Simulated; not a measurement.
# Au4Si6Yb, r2SCAN: a self-consistent calculation at fixed positions

Program: an electronic-structure code (development build), plane waves with its own PAW datasets. The cell is a known structure type with other elements put in, at an estimated volume. It was generated, and needn't be a real material.

## Input

Lengths are in Å, energies in eV and positions fractional. Keys for the starting density, mixing and convergence are left out.

```yaml
crystal:
  lattice:
    - [7.146189, 0.0, 0.0]
    - [-3.573095, 6.188782, 0.0]
    - [0.0, 0.0, 3.938514]
  atoms:
    - { symbol: Au, position: [0.3333, 0.6667, 0.0] }
    - { symbol: Au, position: [0.79441, 0.20559, 0.5] }
    - { symbol: Au, position: [0.41118, 0.20559, 0.5] }
    - { symbol: Au, position: [0.79441, 0.58882, 0.5] }
    - { symbol: Si, position: [0.19539, 0.80461, 0.5] }
    - { symbol: Si, position: [0.60922, 0.80461, 0.5] }
    - { symbol: Si, position: [0.19539, 0.39078, 0.5] }
    - { symbol: Si, position: [0.53424, 0.46576, 0.0] }
    - { symbol: Si, position: [0.93152, 0.46576, 0.0] }
    - { symbol: Si, position: [0.53424, 0.06848, 0.0] }
    - { symbol: Yb, position: [0.0, 0.0, 0.0] }
kpoints:
  mp_grid: { grid: [3, 3, 5], shift: [0.0, 0.0, 0.0] }
magnetization:
  spin_polarized: false
scf:
  occupations: { method: fermi_dirac }
  lower_state_search: standard
hamiltonian:
  pseudopotentials: { kind: paw }
  xc: r2scan
basis:
  ecutwfc: 500
```

## Result

- Free energy: -70291.2260 eV per cell, -6390.1115 eV per atom (its zero depends on the PAW datasets)
- Energy extrapolated to zero smearing: -70291.1299 eV per cell
- Valence electrons: 124
- k-points at the start of the run: 12
- Spin: not polarised

Electrons near each atom are the smooth valence density's integral over a sphere (radii in Å: Au 1.40, Si 1.40, Yb 1.40). The spheres may overlap, only waves up to 11 Å⁻¹ are summed, and the values aren't ionic charges.

| Atom | Electrons |
|---|---|
| Au 1 | 18.36 |
| Au 2 | 18.35 |
| Au 3 | 18.35 |
| Au 4 | 18.35 |
| Si 5 | 3.51 |
| Si 6 | 3.51 |
| Si 7 | 3.51 |
| Si 8 | 3.62 |
| Si 9 | 3.62 |
| Si 10 | 3.62 |
| Yb 11 | 22.07 |

Long-wave Fourier components of the smooth valence density, as its integral over the cell times exp(-iG·r), in electrons:

| h k l | d, Å | Re | Im |
|---|---|---|---|
| 1 -1 0 | 6.189 | 4.76 | -7.66 |
| 0 1 0 | 6.189 | 4.76 | -7.65 |
| 1 0 0 | 6.189 | 4.76 | 7.65 |
| 0 0 1 | 3.938 | -9.57 | 0.00 |
| 1 -2 0 | 3.573 | 22.7 | 0.01 |
| 2 -1 0 | 3.573 | 22.7 | 0.01 |
| 1 1 0 | 3.573 | 22.7 | 0.00 |
| 1 -1 1 | 3.323 | 13.5 | 25.8 |
| 1 -1 -1 | 3.323 | 13.5 | 25.8 |
| 0 1 1 | 3.323 | 13.5 | 25.8 |
| 0 1 -1 | 3.323 | 13.5 | 25.8 |
| 1 0 1 | 3.323 | 13.5 | -25.8 |
| 1 0 -1 | 3.323 | 13.5 | -25.8 |
| 2 -2 0 | 3.094 | -3.10 | -31.4 |

This state isn't known to be the ground state.
